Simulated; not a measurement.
# Pb4Tl4Ba2, LDA: a self-consistent calculation at fixed positions

Program: an electronic-structure code (development build), plane waves with its own PAW datasets. The cell is a known structure type with other elements put in, at an estimated volume. It was generated, and needn't be a real material.

## Input

Lengths are in Å, energies in eV and positions fractional. Keys for the starting density, mixing and convergence are left out.

```yaml
crystal:
  lattice:
    - [5.322557, 0.0, 0.0]
    - [0.0, 5.322557, 0.0]
    - [0.0, 0.0, 12.891233]
  atoms:
    - { symbol: Pb, position: [0.0, 0.5, 0.867] }
    - { symbol: Pb, position: [0.5, 0.0, 0.133] }
    - { symbol: Tl, position: [0.0, 0.0, 0.0] }
    - { symbol: Tl, position: [0.5, 0.5, 0.0] }
    - { symbol: Tl, position: [0.0, 0.5, 0.631] }
    - { symbol: Tl, position: [0.5, 0.0, 0.369] }
    - { symbol: Ba, position: [0.0, 0.5, 0.253] }
    - { symbol: Ba, position: [0.5, 0.0, 0.747] }
    - { symbol: Pb, position: [0.0, 0.0, 0.5] }
    - { symbol: Pb, position: [0.5, 0.5, 0.5] }
kpoints:
  mp_grid: { grid: [4, 4, 2], shift: [0.5, 0.5, 0.5] }
magnetization:
  spin_polarized: false
scf:
  occupations: { method: fermi_dirac }
  lower_state_search: "off"
hamiltonian:
  pseudopotentials: { kind: paw }
  xc: lda
basis:
  ecutwfc: 420
```

## Result

- Free energy: -102557.1827 eV per cell, -10255.7183 eV per atom (its zero depends on the PAW datasets)
- Energy extrapolated to zero smearing: -102557.0605 eV per cell
- Valence electrons: 128
- k-points at the start of the run: 3
- Spin: not polarised

Electrons near each atom are the smooth valence density's integral over a sphere (radii in Å: Pb 1.40, Tl 1.40, Ba 1.40). The spheres may overlap, only waves up to 11 Å⁻¹ are summed, and the values aren't ionic charges.

| Atom | Electrons |
|---|---|
| Pb 1 | 12.06 |
| Pb 2 | 12.06 |
| Tl 3 | 11.29 |
| Tl 4 | 11.29 |
| Tl 5 | 11.33 |
| Tl 6 | 11.33 |
| Ba 7 | 7.29 |
| Ba 8 | 7.29 |
| Pb 9 | 12.02 |
| Pb 10 | 12.02 |

Long-wave Fourier components of the smooth valence density, as its integral over the cell times exp(-iG·r), in electrons:

| h k l | d, Å | Re | Im |
|---|---|---|---|
| 0 0 1 | 12.891 | -1.20 | 0.00 |
| 0 0 2 | 6.446 | 27.2 | 0.00 |
| 0 1 1 | 4.920 | 0.00 | -18.4 |
| 0 1 -1 | 4.920 | 0.00 | 18.4 |
| 1 0 1 | 4.920 | 0.00 | 18.4 |
| 1 0 -1 | 4.920 | 0.00 | -18.4 |
| 0 0 3 | 4.297 | -2.35 | 0.00 |
| 0 1 2 | 4.104 | 0.00 | -1.76 |
| 0 1 -2 | 4.104 | 0.00 | 1.76 |
| 1 0 2 | 4.104 | 0.00 | 1.76 |
| 1 0 -2 | 4.104 | 0.00 | -1.76 |
| 1 1 0 | 3.764 | -9.41 | 0.00 |
| 1 -1 0 | 3.764 | -9.41 | 0.00 |
| 1 1 1 | 3.613 | -1.79 | 0.00 |

This state isn't known to be the ground state.
